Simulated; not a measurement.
# OY, PBEsol: a self-consistent calculation at fixed positions

Program: an electronic-structure code (development build), plane waves with its own PAW datasets. The system is an isolated atom, molecule or cluster in a periodic box.

## Input

Lengths are in Å, energies in eV and positions fractional. Keys for the starting density, mixing and convergence are left out.

```yaml
crystal:
  lattice:
    - [12.308099, 0.0, 0.0]
    - [0.0, 10.475871, 0.0]
    - [0.0, 0.0, 11.855219]
  atoms:
    - { symbol: O, position: [0.657403, 0.264974, 0.950412] }
    - { symbol: "Y", position: [0.908573, 0.190275, 0.813332] }
kpoints:
  mp_grid: { grid: [1, 1, 1], shift: [0.0, 0.0, 0.0] }
magnetization:
  spin_polarized: false
scf:
  occupations: { method: gaussian, width: 0.0125 }
  lower_state_search: "off"
hamiltonian:
  pseudopotentials: { kind: paw }
  xc: pbesol
basis:
  ecutwfc: 420
```

## Result

- Free energy: -4346.1154 eV per cell, -2173.0577 eV per atom (its zero depends on the PAW datasets)
- Energy extrapolated to zero smearing: -4346.1090 eV per cell
- Valence electrons: 17
- k-points at the start of the run: 1
- Spin: not polarised

Electrons near each atom are the smooth valence density's integral over a sphere (radii in Å: O 0.95, Y 1.40). The spheres may overlap, only waves up to 11 Å⁻¹ are summed, and the values aren't ionic charges.

| Atom | Electrons |
|---|---|
| O 1 | 5.17 |
| Y 2 | 8.47 |

Long-wave Fourier components of the smooth valence density, as its integral over the cell times exp(-iG·r), in electrons:

| h k l | d, Å | Re | Im |
|---|---|---|---|
| 1 0 0 | 12.308 | 4.85 | 10.7 |
| 0 0 1 | 11.855 | 9.81 | 11.0 |
| 0 1 0 | 10.476 | 2.96 | -15.2 |
| 1 0 1 | 8.539 | -6.42 | 13.0 |
| 1 0 -1 | 8.539 | 6.05 | 0.64 |
| 1 1 0 | 7.978 | 12.8 | -2.47 |
| 1 -1 0 | 7.978 | -6.56 | 5.17 |
| 0 1 1 | 7.850 | 10.4 | -6.14 |
| 0 1 -1 | 7.850 | -8.91 | -11.9 |
| 1 1 1 | 6.619 | 11.5 | 8.78 |
| 1 1 -1 | 6.619 | 3.92 | -7.41 |
| 1 -1 1 | 6.619 | -11.7 | -3.24 |
| 1 -1 -1 | 6.619 | 1.64 | 2.75 |
| 2 0 0 | 6.154 | 1.17 | 2.34 |

This state isn't known to be the ground state.
